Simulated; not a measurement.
# Al4Ge4Pt4, a composed functional: a self-consistent calculation at fixed positions

Program: an electronic-structure code (development build), plane waves with its own PAW datasets. The cell is a known structure type with other elements put in, then strained and with its atoms displaced. It was generated, and needn't be a real material.

## Input

Lengths are in Å, energies in eV and positions fractional. Keys for the starting density, mixing and convergence are left out.

```yaml
crystal:
  lattice:
    - [5.799661, 0.011821, -0.00908]
    - [0.011821, 5.717441, -0.005175]
    - [-0.00908, -0.005175, 5.766127]
  atoms:
    - { symbol: Al, position: [0.12239, 0.12608, 0.146354] }
    - { symbol: Al, position: [0.397434, 0.877478, 0.623071] }
    - { symbol: Al, position: [0.673268, 0.367264, 0.871602] }
    - { symbol: Al, position: [0.856722, 0.636836, 0.351888] }
    - { symbol: Ge, position: [0.828643, 0.847366, 0.81987] }
    - { symbol: Ge, position: [0.671969, 0.167566, 0.340014] }
    - { symbol: Ge, position: [0.337854, 0.665243, 0.180103] }
    - { symbol: Ge, position: [0.150355, 0.361001, 0.661417] }
    - { symbol: Pt, position: [0.415586, 0.412467, 0.407695] }
    - { symbol: Pt, position: [0.070879, 0.584651, 0.914878] }
    - { symbol: Pt, position: [0.928294, 0.084065, 0.585952] }
    - { symbol: Pt, position: [0.589536, 0.924724, 0.080493] }
kpoints:
  mp_grid: { grid: [3, 3, 3], shift: [0.5, 0.5, 0.5] }
magnetization:
  spin_polarized: false
scf:
  occupations: { method: fermi_dirac }
  lower_state_search: "off"
hamiltonian:
  pseudopotentials: { kind: paw }
  xc: { exchange: { rpbe: 0.36, rpw86: 0.64 }, correlation: pbesol }
basis:
  ecutwfc: 420
```

## Result

- Free energy: -69841.1523 eV per cell, -5820.0960 eV per atom (its zero depends on the PAW datasets)
- Energy extrapolated to zero smearing: -69841.0764 eV per cell
- Valence electrons: 140
- k-points at the start of the run: 14
- Spin: not polarised

Electrons near each atom are the smooth valence density's integral over a sphere (radii in Å: Al 1.40, Ge 1.40, Pt 1.40). The spheres may overlap, only waves up to 11 Å⁻¹ are summed, and the values aren't ionic charges.

| Atom | Electrons |
|---|---|
| Al 1 | 1.90 |
| Al 2 | 1.91 |
| Al 3 | 1.99 |
| Al 4 | 1.96 |
| Ge 5 | 15.11 |
| Ge 6 | 14.90 |
| Ge 7 | 14.70 |
| Ge 8 | 15.01 |
| Pt 9 | 18.09 |
| Pt 10 | 17.99 |
| Pt 11 | 18.16 |
| Pt 12 | 17.93 |

Long-wave Fourier components of the smooth valence density, as its integral over the cell times exp(-iG·r), in electrons:

| h k l | d, Å | Re | Im |
|---|---|---|---|
| 1 0 0 | 5.800 | 2.42 | 2.46 |
| 0 0 1 | 5.766 | -2.04 | -0.41 |
| 0 1 0 | 5.717 | -0.23 | -0.43 |
| 1 0 -1 | 4.096 | 1.33 | -40.5 |
| 1 0 1 | 4.083 | -2.69 | 44.1 |
| 1 1 0 | 4.080 | -0.43 | 40.7 |
| 0 1 -1 | 4.064 | 2.34 | 37.8 |
| 1 -1 0 | 4.063 | -2.07 | 41.7 |
| 0 1 1 | 4.056 | -0.20 | 39.2 |
| 1 1 -1 | 3.336 | -25.1 | 20.5 |
| 1 1 1 | 3.325 | -25.1 | -20.2 |
| 1 -1 -1 | 3.323 | -23.0 | -18.1 |
| 1 -1 1 | 3.320 | -24.9 | 15.4 |
| 2 0 0 | 2.900 | 4.88 | -0.66 |

This state isn't known to be the ground state.
